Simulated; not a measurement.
# Pb, r2SCAN: a self-consistent calculation at fixed positions

Program: an electronic-structure code (development build), plane waves with its own PAW datasets. The cell is a known structure type with other elements put in, at an estimated volume. It was generated, and needn't be a real material.

## Input

Lengths are in Å, energies in eV and positions fractional. Keys for the starting density, mixing and convergence are left out.

```yaml
crystal:
  lattice:
    - [0.0, 2.886544, 0.0]
    - [2.886544, 0.0, 0.0]
    - [1.443272, 1.443272, -2.255943]
  atoms:
    - { symbol: Pb, position: [0.0, 0.0, 0.0] }
kpoints:
  mp_grid: { grid: [7, 7, 8], shift: [0.5, 0.5, 0.5] }
magnetization:
  spin_polarized: false
scf:
  occupations: { method: fermi_dirac }
  lower_state_search: "off"
hamiltonian:
  pseudopotentials: { kind: paw }
  xc: r2scan
basis:
  ecutwfc: 500
```

## Result

- Free energy: -11919.0165 eV per cell, -11919.0165 eV per atom (its zero depends on the PAW datasets)
- Energy extrapolated to zero smearing: -11919.0071 eV per cell
- Valence electrons: 14
- k-points at the start of the run: 112
- Spin: not polarised

Electrons near each atom are the smooth valence density's integral over a sphere (radii in Å: Pb 1.40). The spheres may overlap, only waves up to 11 Å⁻¹ are summed, and the values aren't ionic charges.

| Atom | Electrons |
|---|---|
| Pb 1 | 12.50 |

Long-wave Fourier components of the smooth valence density, as its integral over the cell times exp(-iG·r), in electrons:

| h k l | d, Å | Re | Im |
|---|---|---|---|
| 0 1 0 | 2.432 | 5.81 | 0.00 |
| 0 1 1 | 2.432 | 5.82 | 0.00 |
| 1 0 0 | 2.432 | 5.81 | 0.00 |
| 1 0 1 | 2.432 | 5.82 | 0.00 |
| 0 0 1 | 2.256 | 5.20 | 0.00 |
| 1 1 1 | 2.041 | 4.38 | 0.00 |
| 1 -1 0 | 2.041 | 4.37 | 0.00 |
| 1 1 0 | 1.514 | 2.30 | 0.00 |
| 1 1 2 | 1.514 | 2.30 | 0.00 |
| 1 -1 1 | 1.514 | 2.30 | 0.00 |
| 1 -1 -1 | 1.514 | 2.30 | 0.00 |
| 0 2 1 | 1.443 | 2.03 | 0.00 |
| 2 0 1 | 1.443 | 2.03 | 0.00 |
| 0 1 2 | 1.334 | 1.59 | 0.00 |

This state isn't known to be the ground state.
